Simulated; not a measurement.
# NbCrF6Gd, a composed functional: a self-consistent calculation at fixed positions

Program: an electronic-structure code (development build), plane waves with its own PAW datasets. The cell is a crystal's, with a point defect. It was generated, and needn't be a real material.

## Input

Lengths are in Å, energies in eV and positions fractional. Keys for the starting density, mixing and convergence are left out.

```yaml
crystal:
  lattice:
    - [0.035996, 6.237057, 0.190422]
    - [6.006804, 0.035996, -0.245426]
    - [3.20863, 2.991258, -4.579735]
  atoms:
    - { symbol: Nb, position: [0.00397, 0.989572, 0.000656] }
    - { symbol: Cr, position: [0.492771, 0.497328, 0.003235] }
    - { symbol: F, position: [0.241257, 0.245121, 0.005754] }
    - { symbol: F, position: [0.252995, 0.752102, 0.004376] }
    - { symbol: F, position: [0.760053, 0.755874, 0.008527] }
    - { symbol: F, position: [0.744774, 0.230036, 0.013547] }
    - { symbol: F, position: [0.208414, 0.215113, 0.571769] }
    - { symbol: F, position: [0.778278, 0.786531, 0.435254] }
    - { symbol: Gd, position: [0.328281, 0.691756, 0.492553] }
kpoints:
  mp_grid: { grid: [4, 4, 4], shift: [0.5, 0.0, 0.0] }
magnetization:
  spin_polarized: false
scf:
  occupations: { method: fermi_dirac }
  lower_state_search: "off"
hamiltonian:
  pseudopotentials: { kind: paw }
  xc:
    exchange: { pbe: { weight: 1.0, kappa: 0.887, mu: 0.1924 } }
    correlation: pbe
total_charge: 1
basis:
  ecutwfc: 420
```

## Result

- Free energy: -22045.0995 eV per cell, -2449.4555 eV per atom (its zero depends on the PAW datasets)
- Energy extrapolated to zero smearing: -22044.4689 eV per cell
- Valence electrons: 86
- k-points at the start of the run: 32
- Spin: not polarised

Electrons near each atom are the smooth valence density's integral over a sphere (radii in Å: Nb 1.40, Cr 1.40, F 0.96, Gd 1.40). The spheres may overlap, only waves up to 11 Å⁻¹ are summed, and the values aren't ionic charges.

| Atom | Electrons |
|---|---|
| Nb 1 | 11.46 |
| Cr 2 | 12.74 |
| F 3 | 6.67 |
| F 4 | 6.68 |
| F 5 | 6.68 |
| F 6 | 6.66 |
| F 7 | 6.71 |
| F 8 | 6.69 |
| Gd 9 | 15.66 |

Long-wave Fourier components of the smooth valence density, as its integral over the cell times exp(-iG·r), in electrons:

| h k l | d, Å | Re | Im |
|---|---|---|---|
| 1 0 0 | 5.292 | -5.52 | -13.3 |
| 0 1 1 | 5.200 | 7.51 | -12.6 |
| 1 0 1 | 4.989 | 7.71 | 12.1 |
| 0 1 0 | 4.819 | -2.92 | 13.3 |
| 0 0 1 | 4.534 | 20.7 | -1.93 |
| 1 1 1 | 4.352 | 19.4 | 2.78 |
| 1 -1 0 | 4.284 | 23.7 | 10.9 |
| 1 -1 -1 | 3.287 | 13.8 | -9.46 |
| 1 1 2 | 3.165 | 17.6 | 0.70 |
| 1 1 0 | 3.115 | 17.2 | -0.08 |
| 2 0 1 | 3.114 | 11.9 | -6.80 |
| 0 2 1 | 2.996 | 12.7 | 8.09 |
| 1 -1 1 | 2.966 | 13.2 | -7.82 |
| 0 1 2 | 2.793 | -12.7 | 9.88 |

This state isn't known to be the ground state.
